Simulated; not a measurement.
# ErSbBi2Cl2F2, a composed functional: a self-consistent calculation at fixed positions

Program: an electronic-structure code (development build), plane waves with its own PAW datasets. The cell is a stack of two films. It was generated, and needn't be a real material.

## Input

Lengths are in Å, energies in eV and positions fractional. Keys for the starting density, mixing and convergence are left out.

```yaml
crystal:
  lattice:
    - [4.281237, 0.038382, -0.031273]
    - [0.063018, 6.997997, -0.018265]
    - [-0.051546, -0.018336, 6.951461]
  atoms:
    - { symbol: Er, position: [0.065007, 0.236737, 0.15458] }
    - { symbol: Sb, position: [0.033883, 0.725489, 0.154532] }
    - { symbol: Bi, position: [0.045077, 0.531098, 0.466552] }
    - { symbol: Bi, position: [0.571837, 0.869502, 0.769646] }
    - { symbol: Cl, position: [0.560386, 0.344317, 0.766147] }
    - { symbol: Cl, position: [0.03533, 0.050965, 0.456145] }
    - { symbol: F, position: [0.048288, 0.71963, 0.767854] }
    - { symbol: F, position: [0.564092, 0.709829, 0.448686] }
kpoints:
  mp_grid: { grid: [4, 3, 3], shift: [0.5, 0.0, 0.0] }
magnetization:
  spin_polarized: false
scf:
  occupations: { method: fermi_dirac }
  lower_state_search: "off"
hamiltonian:
  pseudopotentials: { kind: paw }
  xc: { exchange: rpw86, correlation: lda }
basis:
  ecutwfc: 420
```

## Result

- Free energy: -47863.1996 eV per cell, -5982.9000 eV per atom (its zero depends on the PAW datasets)
- Energy extrapolated to zero smearing: -47862.8690 eV per cell
- Valence electrons: 95
- k-points at the start of the run: 18
- Spin: not polarised

Electrons near each atom are the smooth valence density's integral over a sphere (radii in Å: Er 1.40, Sb 1.40, Bi 1.40, Cl 1.28, F 0.96). The spheres may overlap, only waves up to 11 Å⁻¹ are summed, and the values aren't ionic charges.

| Atom | Electrons |
|---|---|
| Er 1 | 20.03 |
| Sb 2 | 13.16 |
| Bi 3 | 12.85 |
| Bi 4 | 12.55 |
| Cl 5 | 6.18 |
| Cl 6 | 6.31 |
| F 7 | 6.72 |
| F 8 | 6.70 |

Long-wave Fourier components of the smooth valence density, as its integral over the cell times exp(-iG·r), in electrons:

| h k l | d, Å | Re | Im |
|---|---|---|---|
| 0 1 0 | 6.997 | -4.92 | 11.4 |
| 0 0 1 | 6.951 | -3.36 | -8.30 |
| 0 1 -1 | 4.944 | 20.7 | -13.6 |
| 0 1 1 | 4.919 | -5.35 | -3.50 |
| 1 0 0 | 4.280 | 28.1 | -6.33 |
| 1 1 0 | 3.681 | -14.6 | -4.05 |
| 1 0 -1 | 3.669 | 16.6 | 26.0 |
| 1 -1 0 | 3.623 | -2.05 | 10.2 |
| 1 0 1 | 3.621 | -5.75 | -31.8 |
| 0 2 0 | 3.498 | -26.1 | -3.61 |
| 0 0 2 | 3.475 | -11.4 | -10.1 |
| 1 1 -1 | 3.274 | 12.7 | 0.51 |
| 1 1 1 | 3.232 | -8.66 | 1.71 |
| 1 -1 -1 | 3.225 | -3.53 | 5.17 |

This state isn't known to be the ground state.
